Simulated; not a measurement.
# Se2Ni3, HSE06: a self-consistent calculation at fixed positions

Program: an electronic-structure code (development build), plane waves with its own PAW datasets. The cell is strained, with displaced atoms. It was generated, and needn't be a real material.

## Input

Lengths are in Å, energies in eV and positions fractional. Keys for the starting density, mixing and convergence are left out.

```yaml
crystal:
  lattice:
    - [4.16713, 0.016573, -0.021871]
    - [-0.030701, 4.179799, -0.009197]
    - [-0.069332, -0.057597, 4.168632]
  atoms:
    - { symbol: Se, position: [0.253971, 0.261417, 0.236473] }
    - { symbol: Se, position: [0.748188, 0.746867, 0.759176] }
    - { symbol: Ni, position: [0.493233, 0.245884, 0.733771], spin: 2.0 }
    - { symbol: Ni, position: [0.75128, 0.510115, 0.248891], spin: 2.0 }
    - { symbol: Ni, position: [0.254199, 0.752149, 0.514906], spin: 2.0 }
kpoints:
  mp_grid: { grid: [4, 4, 4], shift: [0, 0, 0] }
magnetization:
  spin_polarized: true
scf:
  occupations: { method: fermi_dirac }
hamiltonian:
  pseudopotentials: { kind: paw }
  xc: hse06
basis:
  ecutwfc: 420
```

## Result

- Free energy: -28455.5833 eV per cell, -5691.1167 eV per atom (its zero depends on the PAW datasets)
- Energy extrapolated to zero smearing: -28455.5672 eV per cell
- Valence electrons: 86
- k-points at the start of the run: 36
- Spin: collinear
- Total spin moment of the cell: about -0.7 μB

Electrons near each atom are the smooth valence density's integral over a sphere (radii in Å: Se 1.40, Ni 1.38). The spheres may overlap, only waves up to 11 Å⁻¹ are summed, and the values aren't ionic charges. The spin moments are the program's own, from other spheres that don't overlap.

| Atom | Electrons | Spin moment, μB |
|---|---|---|
| Se 1 | 15.45 | -0.01 |
| Se 2 | 15.48 | -0.01 |
| Ni 3 | 18.11 | -0.72 |
| Ni 4 | 18.10 | 0.73 |
| Ni 5 | 18.06 | -0.72 |

Long-wave Fourier components of the smooth valence density, as its integral over the cell times exp(-iG·r), in electrons:

| h k l | d, Å | Re | Im |
|---|---|---|---|
| 0 1 0 | 4.179 | -15.9 | 1.01 |
| 0 0 1 | 4.168 | -15.0 | 1.39 |
| 1 0 0 | 4.166 | -16.1 | -0.66 |
| 1 0 -1 | 2.979 | 7.81 | 26.9 |
| 0 1 -1 | 2.975 | 8.01 | -26.9 |
| 1 -1 0 | 2.956 | 8.92 | -26.5 |
| 1 1 0 | 2.945 | -9.77 | 0.16 |
| 0 1 1 | 2.928 | -8.66 | 2.03 |
| 1 0 1 | 2.915 | -4.23 | -0.11 |
| 1 1 -1 | 2.436 | 9.61 | -1.91 |
| 1 -1 -1 | 2.416 | 12.9 | 2.59 |
| 1 -1 1 | 2.406 | 13.7 | -0.58 |
| 1 1 1 | 2.376 | -35.7 | 0.31 |
| 0 2 0 | 2.090 | -27.2 | -0.86 |

This state isn't known to be the ground state.
